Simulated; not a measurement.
# Os2P4, a composed functional: a self-consistent calculation at fixed positions

Program: an electronic-structure code (development build), plane waves with its own PAW datasets. The cell is strained, with displaced atoms. It was generated, and needn't be a real material.

## Input

Lengths are in Å, energies in eV and positions fractional. Keys for the starting density, mixing and convergence are left out.

```yaml
crystal:
  lattice:
    - [5.224654, -0.031018, 0.070029]
    - [-0.035888, 6.010864, -0.017071]
    - [0.040062, -0.008441, 2.982981]
  atoms:
    - { symbol: Os, position: [0.986157, 0.973086, 0.009457] }
    - { symbol: Os, position: [0.492552, 0.507078, 0.560491] }
    - { symbol: P, position: [0.162037, 0.366356, 0.007877] }
    - { symbol: P, position: [0.850544, 0.567904, 0.976749] }
    - { symbol: P, position: [0.720434, 0.120903, 0.449004] }
    - { symbol: P, position: [0.324088, 0.907088, 0.524762] }
kpoints:
  mp_grid: { grid: [3, 2, 4], shift: [0, 0, 0] }
magnetization:
  spin_polarized: false
scf:
  occupations: { method: fermi_dirac }
hamiltonian:
  pseudopotentials: { kind: paw }
  xc:
    exchange: pbe
    correlation: pbe
    exx: { coeff: 0.423, omega: 0.186 }
basis:
  ecutwfc: 420
```

## Result

The hybrid ran on the mesh above. Its free energy and density were then corrected to a 4×3×6 mesh, by adding the change that a PBE run showed between the two meshes.

- Free energy: -25800.9196 eV per cell, -4300.1533 eV per atom (its zero depends on the PAW datasets)
- Valence electrons: 52
- k-points at the start of the run: 14
- Spin: not polarised

Electrons near each atom are the smooth valence density's integral over a sphere (radii in Å: Os 1.40, P 1.39). The spheres may overlap, only waves up to 11 Å⁻¹ are summed, and the values aren't ionic charges.

| Atom | Electrons |
|---|---|
| Os 1 | 15.47 |
| Os 2 | 15.04 |
| P 3 | 5.05 |
| P 4 | 5.06 |
| P 5 | 5.17 |
| P 6 | 4.80 |

Long-wave Fourier components of the smooth valence density, as the integral over the cell of the density times exp(-iG·r), in electrons:

| h k l | d, Å | Re | Im |
|---|---|---|---|
| 0 1 0 | 6.011 | -0.22 | 1.21 |
| 1 0 0 | 5.223 | 1.60 | 0.69 |
| 1 -1 0 | 3.966 | 18.4 | 0.32 |
| 1 1 0 | 3.920 | 19.1 | 1.68 |
| 0 2 0 | 3.005 | 19.1 | 2.43 |
| 0 0 1 | 2.982 | 0.78 | 2.76 |
| 0 1 -1 | 2.677 | 11.9 | 4.50 |
| 0 1 1 | 2.666 | 10.8 | -3.05 |
| 1 0 1 | 2.620 | 17.8 | -2.47 |
| 1 -2 0 | 2.618 | -3.67 | -2.28 |
| 2 0 0 | 2.611 | 12.5 | 2.62 |
| 1 2 0 | 2.592 | 3.22 | 3.57 |
| 1 0 -1 | 2.560 | 16.1 | 4.16 |
| 1 -1 1 | 2.411 | 2.21 | 1.07 |

This state isn't known to be the ground state.
